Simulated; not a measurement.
# WDy, PBE: a self-consistent calculation at fixed positions

Program: an electronic-structure code (development build), plane waves with its own PAW datasets. The cell is a known structure type with other elements put in, at an estimated volume. It was generated, and needn't be a real material.

## Input

Lengths are in Å, energies in eV and positions fractional. Keys for the starting density, mixing and convergence are left out.

```yaml
crystal:
  lattice:
    - [3.357768, 0.0, 0.0]
    - [0.0, 3.357768, 0.0]
    - [0.0, 0.0, 3.357768]
  atoms:
    - { symbol: W, position: [0.0, 0.0, 0.0] }
    - { symbol: Dy, position: [0.5, 0.5, 0.5] }
kpoints:
  mp_grid: { grid: [5, 5, 5], shift: [0.0, 0.0, 0.0] }
magnetization:
  spin_polarized: false
scf:
  occupations: { method: fermi_dirac }
  lower_state_search: "off"
hamiltonian:
  pseudopotentials: { kind: paw }
  xc: pbe
basis:
  ecutwfc: 420
```

## Result

- Free energy: -20985.0578 eV per cell, -10492.5289 eV per atom (its zero depends on the PAW datasets)
- Energy extrapolated to zero smearing: -20984.7896 eV per cell
- Valence electrons: 34
- k-points at the start of the run: 10
- Spin: not polarised

Electrons near each atom are the smooth valence density's integral over a sphere (radii in Å: W 1.40, Dy 1.40). The spheres may overlap, only waves up to 11 Å⁻¹ are summed, and the values aren't ionic charges.

| Atom | Electrons |
|---|---|
| W 1 | 12.44 |
| Dy 2 | 18.37 |

Long-wave Fourier components of the smooth valence density, as its integral over the cell times exp(-iG·r), in electrons:

| h k l | d, Å | Re | Im |
|---|---|---|---|
| 0 0 1 | 3.358 | -5.42 | 0.00 |
| 0 1 0 | 3.358 | -5.42 | 0.00 |
| 1 0 0 | 3.358 | -5.42 | 0.00 |
| 0 1 1 | 2.374 | 15.7 | 0.00 |
| 0 1 -1 | 2.374 | 15.7 | 0.00 |
| 1 0 1 | 2.374 | 15.7 | 0.00 |
| 1 0 -1 | 2.374 | 15.7 | 0.00 |
| 1 1 0 | 2.374 | 15.7 | 0.00 |
| 1 -1 0 | 2.374 | 15.7 | 0.00 |
| 1 1 1 | 1.939 | -4.60 | 0.00 |
| 1 1 -1 | 1.939 | -4.60 | 0.00 |
| 1 -1 1 | 1.939 | -4.60 | 0.00 |
| 1 -1 -1 | 1.939 | -4.60 | 0.00 |
| 0 0 2 | 1.679 | 9.21 | 0.00 |

This state isn't known to be the ground state.
